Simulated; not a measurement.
# Li4S4Rb4, PBE: a self-consistent calculation at fixed positions

Program: an electronic-structure code (development build), plane waves with its own PAW datasets. The cell is strained, with displaced atoms. It was generated, and needn't be a real material.

## Input

Lengths are in Å, energies in eV and positions fractional. Keys for the starting density, mixing and convergence are left out.

```yaml
crystal:
  lattice:
    - [8.819834, -0.08032, -0.167246]
    - [-0.04016, 4.496465, -0.018359]
    - [-0.137135, -0.030108, 7.122519]
  atoms:
    - { symbol: Li, position: [0.973375, 0.945873, 0.993654] }
    - { symbol: Li, position: [0.507813, 0.018928, 0.005185] }
    - { symbol: Li, position: [0.249421, 0.451306, 0.018726] }
    - { symbol: Li, position: [0.745707, 0.523916, 0.953199] }
    - { symbol: S, position: [0.990126, 0.488119, 0.168839] }
    - { symbol: S, position: [0.515573, 0.477552, 0.183155] }
    - { symbol: S, position: [0.232784, 0.03625, 0.835589] }
    - { symbol: S, position: [0.752554, 0.001086, 0.81632] }
    - { symbol: Rb, position: [0.023569, 0.422247, 0.631625] }
    - { symbol: Rb, position: [0.504472, 0.470864, 0.654914] }
    - { symbol: Rb, position: [0.229449, 0.964018, 0.346896] }
    - { symbol: Rb, position: [0.696706, 0.043908, 0.373112] }
kpoints:
  mp_grid: { grid: [2, 4, 3], shift: [0.0, 0.5, 0.0] }
magnetization:
  spin_polarized: false
scf:
  occupations: { method: fermi_dirac }
  lower_state_search: "off"
hamiltonian:
  pseudopotentials: { kind: paw }
  xc: pbe
basis:
  ecutwfc: 420
```

## Result

- Free energy: -17509.4557 eV per cell, -1459.1213 eV per atom (its zero depends on the PAW datasets)
- Energy extrapolated to zero smearing: -17509.4557 eV per cell
- Valence electrons: 72
- k-points at the start of the run: 12
- Spin: not polarised

Electrons near each atom are the smooth valence density's integral over a sphere (radii in Å: Li 1.40, S 1.32, Rb 1.40). The spheres may overlap, only waves up to 11 Å⁻¹ are summed, and the values aren't ionic charges.

| Atom | Electrons |
|---|---|
| Li 1 | 2.88 |
| Li 2 | 2.72 |
| Li 3 | 2.83 |
| Li 4 | 2.81 |
| S 5 | 5.30 |
| S 6 | 5.34 |
| S 7 | 5.33 |
| S 8 | 5.37 |
| Rb 9 | 7.51 |
| Rb 10 | 7.49 |
| Rb 11 | 7.48 |
| Rb 12 | 7.52 |

Long-wave Fourier components of the smooth valence density, as the integral over the cell of the density times exp(-iG·r), in electrons:

| h k l | d, Å | Re | Im |
|---|---|---|---|
| 1 0 0 | 8.814 | -1.00 | 0.20 |
| 0 0 1 | 7.118 | 1.35 | 0.57 |
| 1 0 -1 | 5.645 | 1.87 | -0.93 |
| 1 0 1 | 5.437 | 0.07 | 1.21 |
| 0 1 0 | 4.496 | 0.36 | -6.12 |
| 2 0 0 | 4.407 | 1.07 | -8.09 |
| 1 -1 0 | 4.035 | -0.55 | -0.08 |
| 1 1 0 | 3.976 | 0.29 | 0.34 |
| 0 1 -1 | 3.816 | -2.72 | 4.54 |
| 2 0 -1 | 3.813 | 1.10 | 2.66 |
| 0 1 1 | 3.786 | 2.14 | -0.76 |
| 2 0 1 | 3.684 | -2.38 | 5.88 |
| 0 0 2 | 3.559 | -4.86 | 0.83 |
| 1 -1 -1 | 3.525 | 6.23 | -7.16 |

This state isn't known to be the ground state.
